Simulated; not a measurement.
# In12Co4, r2SCAN: a self-consistent calculation at fixed positions

Program: an electronic-structure code (development build), plane waves with its own PAW datasets. The cell matches entry 1536086 of the Crystallography Open Database, at 1.026 times its volume per atom.

## Input

Lengths are in Å, energies in eV and positions fractional. Keys for the starting density, mixing and convergence are left out.

```yaml
crystal:
  lattice:
    - [6.892375, 0.0, 0.0]
    - [0.0, 6.892375, 0.0]
    - [0.0, 0.0, 7.152466]
  atoms:
    - { symbol: In, position: [0.0, 0.5, 0.0] }
    - { symbol: In, position: [0.0, 0.5, 0.5] }
    - { symbol: In, position: [0.5, 0.0, 0.5] }
    - { symbol: In, position: [0.5, 0.0, 0.0] }
    - { symbol: Co, position: [0.34999, 0.34999, 0.0] }
    - { symbol: Co, position: [0.15001, 0.84999, 0.5] }
    - { symbol: Co, position: [0.65001, 0.65001, 0.0] }
    - { symbol: Co, position: [0.84999, 0.15001, 0.5] }
    - { symbol: In, position: [0.15459, 0.15459, 0.25514] }
    - { symbol: In, position: [0.34541, 0.65459, 0.75514] }
    - { symbol: In, position: [0.84541, 0.84541, 0.25514] }
    - { symbol: In, position: [0.65459, 0.34541, 0.75514] }
    - { symbol: In, position: [0.65459, 0.34541, 0.24486] }
    - { symbol: In, position: [0.84541, 0.84541, 0.74486] }
    - { symbol: In, position: [0.34541, 0.65459, 0.24486] }
    - { symbol: In, position: [0.15459, 0.15459, 0.74486] }
kpoints:
  mp_grid: { grid: [3, 3, 3], shift: [0.5, 0.5, 0.5] }
magnetization:
  spin_polarized: false
scf:
  occupations: { method: fermi_dirac }
  lower_state_search: "off"
hamiltonian:
  pseudopotentials: { kind: paw }
  xc: r2scan
basis:
  ecutwfc: 500
```

## Result

- Free energy: -87868.1648 eV per cell, -5491.7603 eV per atom (its zero depends on the PAW datasets)
- Energy extrapolated to zero smearing: -87868.0519 eV per cell
- Valence electrons: 224
- k-points at the start of the run: 6
- Spin: not polarised

Electrons near each atom are the smooth valence density's integral over a sphere (radii in Å: In 1.40, Co 1.39). The spheres may overlap, only waves up to 11 Å⁻¹ are summed, and the values aren't ionic charges.

| Atom | Electrons |
|---|---|
| In 1 | 11.52 |
| In 2 | 11.52 |
| In 3 | 11.52 |
| In 4 | 11.52 |
| Co 5 | 16.70 |
| Co 6 | 16.70 |
| Co 7 | 16.70 |
| Co 8 | 16.70 |
| In 9 | 11.48 |
| In 10 | 11.48 |
| In 11 | 11.48 |
| In 12 | 11.48 |
| In 13 | 11.48 |
| In 14 | 11.48 |
| In 15 | 11.48 |
| In 16 | 11.48 |

Long-wave Fourier components of the smooth valence density, as its integral over the cell times exp(-iG·r), in electrons:

| h k l | d, Å | Re | Im |
|---|---|---|---|
| 0 1 1 | 4.963 | -37.2 | 0.00 |
| 0 1 -1 | 4.963 | -37.2 | 0.00 |
| 1 0 1 | 4.963 | -37.2 | 0.00 |
| 1 0 -1 | 4.963 | -37.2 | 0.00 |
| 1 1 0 | 4.874 | 5.96 | 0.00 |
| 1 -1 0 | 4.874 | 5.96 | 0.00 |
| 1 1 1 | 4.027 | -36.0 | 0.00 |
| 1 1 -1 | 4.027 | -36.0 | 0.00 |
| 1 -1 1 | 4.027 | 36.0 | 0.00 |
| 1 -1 -1 | 4.027 | 36.0 | 0.00 |
| 0 0 2 | 3.576 | 20.4 | 0.00 |
| 0 2 0 | 3.446 | -7.72 | 0.00 |
| 2 0 0 | 3.446 | -7.72 | 0.00 |
| 1 2 0 | 3.082 | -8.04 | 0.00 |

This state isn't known to be the ground state.
